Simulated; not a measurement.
# Cl2Pt2, a composed functional: a self-consistent calculation at fixed positions

Program: an electronic-structure code (development build), plane waves with its own PAW datasets. The cell is a known structure type with other elements put in, then strained and with its atoms displaced. It was generated, and needn't be a real material.

## Input

Lengths are in Å, energies in eV and positions fractional. Keys for the starting density, mixing and convergence are left out.

```yaml
crystal:
  lattice:
    - [3.681593, 0.023373, -0.004796]
    - [1.808074, -5.172115, -0.012328]
    - [0.005663, -0.008376, -4.469166]
  atoms:
    - { symbol: Cl, position: [0.128471, 0.687014, 0.778067] }
    - { symbol: Cl, position: [0.779367, 0.300534, 0.207137] }
    - { symbol: Pt, position: [0.422487, 0.214168, 0.7665] }
    - { symbol: Pt, position: [0.584671, 0.832426, 0.230406] }
kpoints:
  mp_grid: { grid: [5, 4, 4], shift: [0.0, 0.5, 0.5] }
magnetization:
  spin_polarized: false
scf:
  occupations: { method: gaussian, width: 0.26 }
  lower_state_search: "off"
hamiltonian:
  pseudopotentials: { kind: paw }
  xc: { exchange: rpw86, correlation: lda }
basis:
  ecutwfc: 420
```

## Result

- Free energy: -27609.8970 eV per cell, -6902.4743 eV per atom (its zero depends on the PAW datasets)
- Energy extrapolated to zero smearing: -27609.7823 eV per cell
- Valence electrons: 50
- k-points at the start of the run: 40
- Spin: not polarised

Electrons near each atom are the smooth valence density's integral over a sphere (radii in Å: Cl 1.28, Pt 1.40). The spheres may overlap, only waves up to 11 Å⁻¹ are summed, and the values aren't ionic charges.

| Atom | Electrons |
|---|---|
| Cl 1 | 6.17 |
| Cl 2 | 6.17 |
| Pt 3 | 16.65 |
| Pt 4 | 16.57 |

Long-wave Fourier components of the smooth valence density, as its integral over the cell times exp(-iG·r), in electrons:

| h k l | d, Å | Re | Im |
|---|---|---|---|
| 0 1 0 | 5.184 | 6.93 | -1.71 |
| 0 0 1 | 4.469 | 5.43 | 0.12 |
| 1 0 0 | 3.483 | -17.7 | 1.55 |
| 1 1 0 | 3.455 | -13.2 | 4.92 |
| 0 1 1 | 3.391 | 15.0 | -3.87 |
| 0 1 -1 | 3.378 | -14.2 | 3.25 |
| 1 0 1 | 2.749 | 13.2 | 1.81 |
| 1 0 -1 | 2.746 | -16.1 | -0.81 |
| 1 1 1 | 2.739 | -17.3 | 0.97 |
| 1 1 -1 | 2.729 | 15.5 | -0.53 |
| 0 2 0 | 2.592 | -17.4 | 3.66 |
| 1 -1 0 | 2.536 | -2.63 | -0.99 |
| 1 2 0 | 2.504 | 0.85 | -3.50 |
| 0 2 1 | 2.246 | 10.7 | -2.38 |

This state isn't known to be the ground state.
